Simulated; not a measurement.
# PdS, LDA +U with spin-orbit coupling: a self-consistent calculation at fixed positions

Program: an electronic-structure code (development build), plane waves with its own PAW datasets. The cell is a known structure type with other elements put in, at an estimated volume. It was generated, and needn't be a real material.

## Input

Lengths are in Å, energies in eV and positions fractional. Keys for the starting density, mixing and convergence are left out.

```yaml
crystal:
  lattice:
    - [0.0, 2.59835032, 2.59835032]
    - [2.59835032, 0.0, 2.59835032]
    - [2.59835032, 2.59835032, 0.0]
  atoms:
    - { symbol: Pd, position: [0.0, 0.0, 0.0] }
    - { symbol: S, position: [0.5, 0.5, 0.5] }
kpoints:
  mp_grid: { grid: [6, 6, 6], shift: [0.0, 0.0, 0.0] }
magnetization:
  noncollinear: true
  spin_orbit: true
scf:
  occupations: { method: fermi_dirac, width: 0.0617 }
hamiltonian:
  pseudopotentials: { kind: paw_fr }
  xc: lda
  hubbard:
    projectors: all-electron-ortho-atomic
    sites: [{ species: Pd, l: d, u_eff: 3.33 }]
basis:
  ecutwfc: 420
```

## Result

- Free energy: -7715.1342 eV per cell, -3857.5671 eV per atom (its zero depends on the PAW datasets)
- Energy extrapolated to zero smearing: -7715.1244 eV per cell
- Valence electrons: 24
- k-points at the start of the run: 16
- Spin: spinor wavefunctions, with every site's spin moment under 0.01 μB

Electrons near each atom are the smooth valence density's integral over a sphere (radii in Å: Pd 1.40, S 1.32). The spheres may overlap, only waves up to 11 Å⁻¹ are summed, and the values aren't ionic charges.

| Atom | Electrons |
|---|---|
| Pd 1 | 17.21 |
| S 2 | 5.16 |

Eigenvalues of the Hubbard occupation matrices (spin and orbital together):

- Pd 1 4d: 0.81 0.81 0.81 0.81 0.99 0.99 0.99 0.99 0.99 0.99

Long-wave Fourier components of the smooth valence density, as its integral over the cell times exp(-iG·r), in electrons:

| h k l | d, Å | Re | Im |
|---|---|---|---|
| 0 0 1 | 3.000 | 9.11 | 0.00 |
| 0 1 0 | 3.000 | 9.11 | 0.00 |
| 1 0 0 | 3.000 | 9.11 | 0.00 |
| 1 1 1 | 3.000 | 9.11 | 0.00 |
| 0 1 1 | 2.598 | 12.1 | 0.00 |
| 1 0 1 | 2.598 | 12.1 | 0.00 |
| 1 1 0 | 2.598 | 12.1 | 0.00 |
| 0 1 -1 | 1.837 | 6.96 | 0.00 |
| 1 0 -1 | 1.837 | 6.96 | 0.00 |
| 1 1 2 | 1.837 | 6.96 | 0.00 |
| 1 2 1 | 1.837 | 6.96 | 0.00 |
| 1 -1 0 | 1.837 | 6.96 | 0.00 |
| 2 1 1 | 1.837 | 6.96 | 0.00 |
| 0 1 2 | 1.567 | 4.60 | 0.00 |

This state isn't known to be the ground state.
